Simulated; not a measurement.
# Rh8TiLa3, PBE: a self-consistent calculation at fixed positions

Program: an electronic-structure code (development build), plane waves with its own PAW datasets. The cell is a crystal's, with a point defect. It was generated, and needn't be a real material.

## Input

Lengths are in Å, energies in eV and positions fractional. Keys for the starting density, mixing and convergence are left out.

```yaml
crystal:
  lattice:
    - [2.633556, 4.57603, -0.00698]
    - [-2.776414, 4.658509, -0.033999]
    - [-2.684051, 1.541145, 8.856521]
  atoms:
    - { symbol: Rh, position: [0.560327, 0.829587, 0.26404] }
    - { symbol: Rh, position: [0.58166, 0.337491, 0.240057] }
    - { symbol: Ti, position: [0.104493, 0.3256, 0.264303] }
    - { symbol: Rh, position: [0.416101, 0.153533, 0.744885] }
    - { symbol: Rh, position: [0.939956, 0.644927, 0.749113] }
    - { symbol: Rh, position: [0.399338, 0.700496, 0.759889] }
    - { symbol: La, position: [0.141428, 0.726107, 0.40197] }
    - { symbol: La, position: [0.841799, 0.276282, 0.566493] }
    - { symbol: Rh, position: [0.492254, 0.007112, 0.494107] }
    - { symbol: Rh, position: [0.358717, 0.317946, 0.006143] }
    - { symbol: Rh, position: [0.690591, 0.676551, 0.002313] }
    - { symbol: La, position: [0.00857, 0.001372, 0.005064] }
kpoints:
  mp_grid: { grid: [4, 4, 2], shift: [0.5, 0.5, 0.0] }
magnetization:
  spin_polarized: false
scf:
  occupations: { method: fermi_dirac }
  lower_state_search: "off"
hamiltonian:
  pseudopotentials: { kind: paw }
  xc: pbe
basis:
  ecutwfc: 420
```

## Result

- Free energy: -72478.3784 eV per cell, -6039.8649 eV per atom (its zero depends on the PAW datasets)
- Energy extrapolated to zero smearing: -72478.1657 eV per cell
- Valence electrons: 181
- k-points at the start of the run: 16
- Spin: not polarised

Electrons near each atom are the smooth valence density's integral over a sphere (radii in Å: Rh 1.40, Ti 1.40, La 1.40). The spheres may overlap, only waves up to 11 Å⁻¹ are summed, and the values aren't ionic charges.

| Atom | Electrons |
|---|---|
| Rh 1 | 16.46 |
| Rh 2 | 16.43 |
| Ti 3 | 11.17 |
| Rh 4 | 16.32 |
| Rh 5 | 16.25 |
| Rh 6 | 16.31 |
| La 7 | 8.46 |
| La 8 | 8.36 |
| Rh 9 | 16.42 |
| Rh 10 | 16.26 |
| Rh 11 | 16.23 |
| La 12 | 8.25 |

Long-wave Fourier components of the smooth valence density, as its integral over the cell times exp(-iG·r), in electrons:

| h k l | d, Å | Re | Im |
|---|---|---|---|
| 0 0 1 | 8.876 | 7.97 | 1.54 |
| 0 1 1 | 4.646 | -32.5 | 0.90 |
| 1 1 0 | 4.554 | -33.0 | 0.74 |
| 1 0 0 | 4.541 | -40.2 | -2.37 |
| 0 1 0 | 4.475 | -3.14 | 3.75 |
| 0 0 2 | 4.438 | -22.6 | 3.50 |
| 1 1 1 | 4.349 | -5.28 | -3.35 |
| 1 0 -1 | 4.347 | -11.1 | -5.07 |
| 0 1 2 | 3.832 | 1.37 | -5.55 |
| 1 1 -1 | 3.808 | 6.19 | 8.01 |
| 1 0 1 | 3.794 | 9.43 | 8.24 |
| 0 1 -1 | 3.559 | -3.58 | 1.08 |
| 1 0 -2 | 3.476 | 0.02 | 5.60 |
| 1 1 2 | 3.473 | -0.83 | -0.92 |

This state isn't known to be the ground state.
